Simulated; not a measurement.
# FeGa7N8, r2SCAN: a self-consistent calculation at fixed positions

Program: an electronic-structure code (development build), plane waves with its own PAW datasets. The cell is a crystal's, with a point defect. It was generated, and needn't be a real material.

## Input

Lengths are in Å, energies in eV and positions fractional. Keys for the starting density, mixing and convergence are left out.

```yaml
crystal:
  lattice:
    - [0.0, 4.54157202, 4.54157202]
    - [4.54157202, 0.0, 4.54157202]
    - [4.54157202, 4.54157202, 0.0]
  atoms:
    - { symbol: Fe, position: [0.0, 0.0, 0.0], spin: 4.0 }
    - { symbol: Ga, position: [0.0, 0.0, 0.5] }
    - { symbol: Ga, position: [0.0, 0.5, 0.0] }
    - { symbol: Ga, position: [0.0, 0.5, 0.5] }
    - { symbol: Ga, position: [0.5, 0.0, 0.0] }
    - { symbol: Ga, position: [0.5, 0.0, 0.5] }
    - { symbol: Ga, position: [0.5, 0.5, 0.0] }
    - { symbol: Ga, position: [0.5, 0.5, 0.5] }
    - { symbol: "N", position: [0.125, 0.125, 0.125] }
    - { symbol: "N", position: [0.125, 0.125, 0.625] }
    - { symbol: "N", position: [0.125, 0.625, 0.125] }
    - { symbol: "N", position: [0.125, 0.625, 0.625] }
    - { symbol: "N", position: [0.625, 0.125, 0.125] }
    - { symbol: "N", position: [0.625, 0.125, 0.625] }
    - { symbol: "N", position: [0.625, 0.625, 0.125] }
    - { symbol: "N", position: [0.625, 0.625, 0.625] }
kpoints:
  mp_grid: { grid: [4, 4, 4], shift: [0.0, 0.0, 0.0] }
magnetization:
  spin_polarized: true
scf:
  occupations: { method: fermi_dirac }
hamiltonian:
  pseudopotentials: { kind: paw }
  xc: r2scan
basis:
  ecutwfc: 500
total_charge: 1
```

## Result

- Free energy: -34114.3885 eV per cell, -2132.1493 eV per atom (its zero depends on the PAW datasets)
- Energy extrapolated to zero smearing: -34114.3451 eV per cell
- Valence electrons: 146
- k-points at the start of the run: 8
- Spin: collinear
- Total spin moment of the cell: about 4.0 μB

Electrons near each atom are the smooth valence density's integral over a sphere (radii in Å: Fe 1.40, Ga 1.40, N 1.02). The spheres may overlap, only waves up to 11 Å⁻¹ are summed, and the values aren't ionic charges. The spin moments are the program's own, from other spheres that don't overlap.

| Atom | Electrons | Spin moment, μB |
|---|---|---|
| Fe 1 | 15.85 | 3.39 |
| Ga 2 | 12.76 | 0.01 |
| Ga 3 | 12.76 | 0.01 |
| Ga 4 | 12.76 | 0.01 |
| Ga 5 | 12.76 | 0.01 |
| Ga 6 | 12.76 | 0.01 |
| Ga 7 | 12.76 | 0.01 |
| Ga 8 | 12.80 | 0.00 |
| N 9 | 4.93 | 0.04 |
| N 10 | 4.93 | 0.04 |
| N 11 | 4.93 | 0.04 |
| N 12 | 4.97 | -0.02 |
| N 13 | 4.93 | 0.04 |
| N 14 | 4.97 | -0.02 |
| N 15 | 4.97 | -0.02 |
| N 16 | 4.97 | -0.02 |

Long-wave Fourier components of the smooth valence density, as its integral over the cell times exp(-iG·r), in electrons:

| h k l | d, Å | Re | Im |
|---|---|---|---|
| 0 0 1 | 5.244 | 2.64 | 0.08 |
| 0 1 0 | 5.244 | 2.64 | 0.08 |
| 1 0 0 | 5.244 | 2.64 | 0.08 |
| 1 1 1 | 5.244 | 2.64 | -0.08 |
| 0 1 1 | 4.542 | 2.63 | 0.00 |
| 1 0 1 | 4.542 | 2.63 | 0.00 |
| 1 1 0 | 4.542 | 2.63 | 0.00 |
| 1 2 1 | 3.211 | 2.28 | 0.00 |
| 2 1 1 | 3.211 | 2.28 | 0.00 |
| 0 1 -1 | 3.211 | 2.28 | 0.00 |
| 1 0 -1 | 3.211 | 2.28 | 0.00 |
| 1 1 2 | 3.211 | 2.28 | 0.00 |
| 1 -1 0 | 3.211 | 2.28 | 0.00 |
| 0 1 2 | 2.739 | 2.06 | 0.03 |

This state isn't known to be the ground state.
